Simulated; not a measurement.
# Cd6Pr2Cr6, a composed functional: a self-consistent calculation at fixed positions

Program: an electronic-structure code (development build), plane waves with its own PAW datasets. The cell is a known structure type with other elements put in, at an estimated volume. It was generated, and needn't be a real material.

## Input

Lengths are in Å, energies in eV and positions fractional. Keys for the starting density, mixing and convergence are left out.

```yaml
crystal:
  lattice:
    - [4.098653, 0.0, 0.0]
    - [-2.049326, 3.549539, 0.0]
    - [0.0, 0.0, 20.081958]
  atoms:
    - { symbol: Cd, position: [0.3333, 0.6667, 0.12724] }
    - { symbol: Cd, position: [0.6666, 0.3333, 0.62724] }
    - { symbol: Cd, position: [0.3333, 0.6667, 0.37276] }
    - { symbol: Cd, position: [0.6667, 0.3334, 0.87276] }
    - { symbol: Pr, position: [0.0, 0.0, 0.0] }
    - { symbol: Pr, position: [0.0, 0.0, 0.5] }
    - { symbol: Cr, position: [0.3333, 0.6667, 0.57775] }
    - { symbol: Cr, position: [0.6666, 0.3333, 0.07775] }
    - { symbol: Cr, position: [0.3333, 0.6667, 0.92225] }
    - { symbol: Cr, position: [0.6667, 0.3334, 0.42225] }
    - { symbol: Cd, position: [0.3333, 0.6667, 0.75] }
    - { symbol: Cd, position: [0.6666, 0.3333, 0.25] }
    - { symbol: Cr, position: [0.3333, 0.6667, 0.25] }
    - { symbol: Cr, position: [0.6666, 0.3333, 0.75] }
kpoints:
  mp_grid: { grid: [5, 5, 1], shift: [0.0, 0.0, 0.5] }
magnetization:
  spin_polarized: false
scf:
  occupations: { method: fermi_dirac }
  lower_state_search: "off"
hamiltonian:
  pseudopotentials: { kind: paw }
  xc: { exchange: b88, correlation: pbe }
basis:
  ecutwfc: 420
```

## Result

- Free energy: -83842.4649 eV per cell, -5988.7475 eV per atom (its zero depends on the PAW datasets)
- Energy extrapolated to zero smearing: -83841.7748 eV per cell
- Valence electrons: 230
- k-points at the start of the run: 13
- Spin: not polarised

Electrons near each atom are the smooth valence density's integral over a sphere (radii in Å: Cd 1.40, Pr 1.40, Cr 1.40). The spheres may overlap, only waves up to 11 Å⁻¹ are summed, and the values aren't ionic charges.

| Atom | Electrons |
|---|---|
| Cd 1 | 19.03 |
| Cd 2 | 19.03 |
| Cd 3 | 19.03 |
| Cd 4 | 19.03 |
| Pr 5 | 10.68 |
| Pr 6 | 10.68 |
| Cr 7 | 13.32 |
| Cr 8 | 13.32 |
| Cr 9 | 13.32 |
| Cr 10 | 13.32 |
| Cd 11 | 19.12 |
| Cd 12 | 19.12 |
| Cr 13 | 13.64 |
| Cr 14 | 13.64 |

Long-wave Fourier components of the smooth valence density, as its integral over the cell times exp(-iG·r), in electrons:

| h k l | d, Å | Re | Im |
|---|---|---|---|
| 0 0 2 | 10.041 | -13.5 | 0.00 |
| 0 0 4 | 5.021 | -9.24 | 0.00 |
| 0 1 0 | 3.550 | -61.6 | 0.01 |
| 1 0 0 | 3.550 | -61.7 | -0.02 |
| 1 -1 0 | 3.550 | -61.7 | -0.02 |
| 0 1 1 | 3.495 | 12.2 | 0.00 |
| 0 1 -1 | 3.495 | -12.2 | 0.00 |
| 1 0 1 | 3.495 | -12.2 | 0.00 |
| 1 0 -1 | 3.495 | 12.2 | 0.00 |
| 1 -1 1 | 3.495 | 12.2 | 0.00 |
| 1 -1 -1 | 3.495 | -12.2 | 0.00 |
| 0 0 6 | 3.347 | -70.2 | 0.00 |
| 0 1 2 | 3.347 | 26.8 | -0.01 |
| 0 1 -2 | 3.347 | 26.8 | 0.01 |

This state isn't known to be the ground state.
